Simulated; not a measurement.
# S4As4Nd4, r2SCAN +U: a self-consistent calculation at fixed positions

Program: an electronic-structure code (development build), plane waves with its own PAW datasets. The cell is a known structure type with other elements put in, at an estimated volume. It was generated, and needn't be a real material.

## Input

Lengths are in Å, energies in eV and positions fractional. Keys for the starting density, mixing and convergence are left out.

```yaml
crystal:
  lattice:
    - [3.914078, 0.0, 0.0]
    - [0.0, 3.914563, 0.0]
    - [0.0, 0.0, 17.112819]
  atoms:
    - { symbol: S, position: [0.248, 0.7465, 0.18591] }
    - { symbol: S, position: [0.252, 0.7535, 0.68591] }
    - { symbol: S, position: [0.752, 0.2535, 0.81409] }
    - { symbol: S, position: [0.748, 0.2465, 0.31409] }
    - { symbol: As, position: [0.2362, 0.2638, 0.99997] }
    - { symbol: As, position: [0.2638, 0.2362, 0.49997] }
    - { symbol: As, position: [0.7638, 0.7362, 3.0e-05] }
    - { symbol: As, position: [0.7362, 0.7638, 0.50003] }
    - { symbol: Nd, position: [0.2454, 0.7444, 0.35971] }
    - { symbol: Nd, position: [0.2546, 0.7556, 0.85971] }
    - { symbol: Nd, position: [0.7546, 0.2556, 0.64029] }
    - { symbol: Nd, position: [0.7454, 0.2444, 0.14029] }
kpoints:
  mp_grid: { grid: [5, 5, 1], shift: [0.0, 0.0, 0.5] }
magnetization:
  spin_polarized: false
scf:
  occupations: { method: fermi_dirac, width: 0.0366 }
hamiltonian:
  pseudopotentials: { kind: paw }
  xc: r2scan
  hubbard:
    projectors: all-electron-ortho-atomic
    sites: [{ species: Nd, l: f, u_eff: 7.12 }]
basis:
  ecutwfc: 500
```

## Result

- Free energy: -52461.3893 eV per cell, -4371.7824 eV per atom (its zero depends on the PAW datasets)
- Energy extrapolated to zero smearing: -52461.3584 eV per cell
- Valence electrons: 140
- k-points at the start of the run: 13 (the crystal's symmetry wasn't imposed)
- Spin: not polarised

Electrons near each atom are the smooth valence density's integral over a sphere (radii in Å: S 1.32, As 1.40, Nd 1.40). The spheres may overlap, only waves up to 11 Å⁻¹ are summed, and the values aren't ionic charges.

| Atom | Electrons |
|---|---|
| S 1 | 5.42 |
| S 2 | 5.42 |
| S 3 | 5.42 |
| S 4 | 5.42 |
| As 5 | 14.06 |
| As 6 | 14.05 |
| As 7 | 14.08 |
| As 8 | 14.09 |
| Nd 9 | 11.51 |
| Nd 10 | 11.51 |
| Nd 11 | 11.51 |
| Nd 12 | 11.51 |

Eigenvalues of the Hubbard occupation matrices (for one spin):

- Nd 9 4f: 0.00 0.01 0.01 0.01 0.01 0.63 0.99
- Nd 10 4f: 0.00 0.01 0.01 0.01 0.01 0.63 0.99
- Nd 11 4f: 0.00 0.01 0.01 0.01 0.01 0.63 0.99
- Nd 12 4f: 0.00 0.01 0.01 0.01 0.01 0.63 0.99

Long-wave Fourier components of the smooth valence density, as its integral over the cell times exp(-iG·r), in electrons:

| h k l | d, Å | Re | Im |
|---|---|---|---|
| 0 0 2 | 8.556 | 31.9 | 0.00 |
| 0 0 4 | 4.278 | 13.2 | 0.00 |
| 0 1 0 | 3.915 | -0.01 | 0.04 |
| 1 0 0 | 3.914 | 0.00 | 0.04 |
| 0 1 1 | 3.816 | -3.38 | 0.00 |
| 0 1 -1 | 3.816 | -3.38 | 0.00 |
| 1 0 1 | 3.816 | 3.47 | 0.00 |
| 1 0 -1 | 3.816 | 3.47 | 0.00 |
| 0 1 2 | 3.560 | -21.0 | 0.04 |
| 0 1 -2 | 3.560 | 20.9 | 0.05 |
| 1 0 2 | 3.559 | 21.0 | 0.05 |
| 1 0 -2 | 3.559 | -21.0 | 0.05 |
| 0 1 3 | 3.228 | -4.29 | 0.00 |
| 0 1 -3 | 3.228 | -4.29 | 0.00 |

This state isn't known to be the ground state.
